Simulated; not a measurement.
# InF6Zn, r2SCAN: a self-consistent calculation at fixed positions

Program: an electronic-structure code (development build), plane waves with its own PAW datasets. The cell is a known structure type with other elements put in, then strained and with its atoms displaced. It was generated, and needn't be a real material.

## Input

Lengths are in Å, energies in eV and positions fractional. Keys for the starting density, mixing and convergence are left out.

```yaml
crystal:
  lattice:
    - [2.562941, 4.40882, -0.012016]
    - [-2.574969, 4.415765, 0.008687]
    - [-0.014734, -2.943265, 4.703919]
  atoms:
    - { symbol: In, position: [0.511244, 0.496577, 0.504549] }
    - { symbol: F, position: [0.228565, 0.638584, 0.760786] }
    - { symbol: F, position: [0.904749, 0.235, 0.75662] }
    - { symbol: F, position: [0.616339, 0.907268, 0.760293] }
    - { symbol: F, position: [0.755858, 0.363942, 0.234151] }
    - { symbol: F, position: [0.098873, 0.763206, 0.245771] }
    - { symbol: F, position: [0.378281, 0.098179, 0.246108] }
    - { symbol: Zn, position: [0.997879, 0.001557, 0.995705] }
kpoints:
  mp_grid: { grid: [4, 4, 4], shift: [0.5, 0.5, 0.5] }
magnetization:
  spin_polarized: false
scf:
  occupations: { method: fermi_dirac }
  lower_state_search: "off"
hamiltonian:
  pseudopotentials: { kind: paw }
  xc: r2scan
basis:
  ecutwfc: 500
```

## Result

- Free energy: -13796.9535 eV per cell, -1724.6192 eV per atom (its zero depends on the PAW datasets)
- Energy extrapolated to zero smearing: -13796.8563 eV per cell
- Valence electrons: 67
- k-points at the start of the run: 32
- Spin: not polarised

Electrons near each atom are the smooth valence density's integral over a sphere (radii in Å: In 1.40, F 0.96, Zn 1.40). The spheres may overlap, only waves up to 11 Å⁻¹ are summed, and the values aren't ionic charges.

| Atom | Electrons |
|---|---|
| In 1 | 11.50 |
| F 2 | 6.71 |
| F 3 | 6.73 |
| F 4 | 6.71 |
| F 5 | 6.73 |
| F 6 | 6.69 |
| F 7 | 6.71 |
| Zn 8 | 12.09 |

Long-wave Fourier components of the smooth valence density, as its integral over the cell times exp(-iG·r), in electrons:

| h k l | d, Å | Re | Im |
|---|---|---|---|
| 0 0 1 | 4.703 | 2.18 | 0.53 |
| 0 1 0 | 4.248 | 3.54 | -0.40 |
| 1 0 0 | 4.222 | 2.42 | 0.56 |
| 1 1 -1 | 4.212 | 1.84 | 0.22 |
| 1 0 -1 | 3.767 | 20.9 | -0.63 |
| 0 1 -1 | 3.750 | 21.4 | -0.24 |
| 1 1 0 | 3.740 | 21.9 | -0.09 |
| 0 1 1 | 2.772 | 11.3 | 0.21 |
| 1 1 -2 | 2.756 | 12.0 | -0.04 |
| 1 0 1 | 2.751 | 12.1 | 0.44 |
| 1 -1 0 | 2.569 | -1.12 | -0.87 |
| 1 2 -1 | 2.556 | 1.98 | -0.31 |
| 2 1 -1 | 2.550 | -1.26 | -1.36 |
| 1 0 -2 | 2.389 | -1.10 | 0.12 |

This state isn't known to be the ground state.
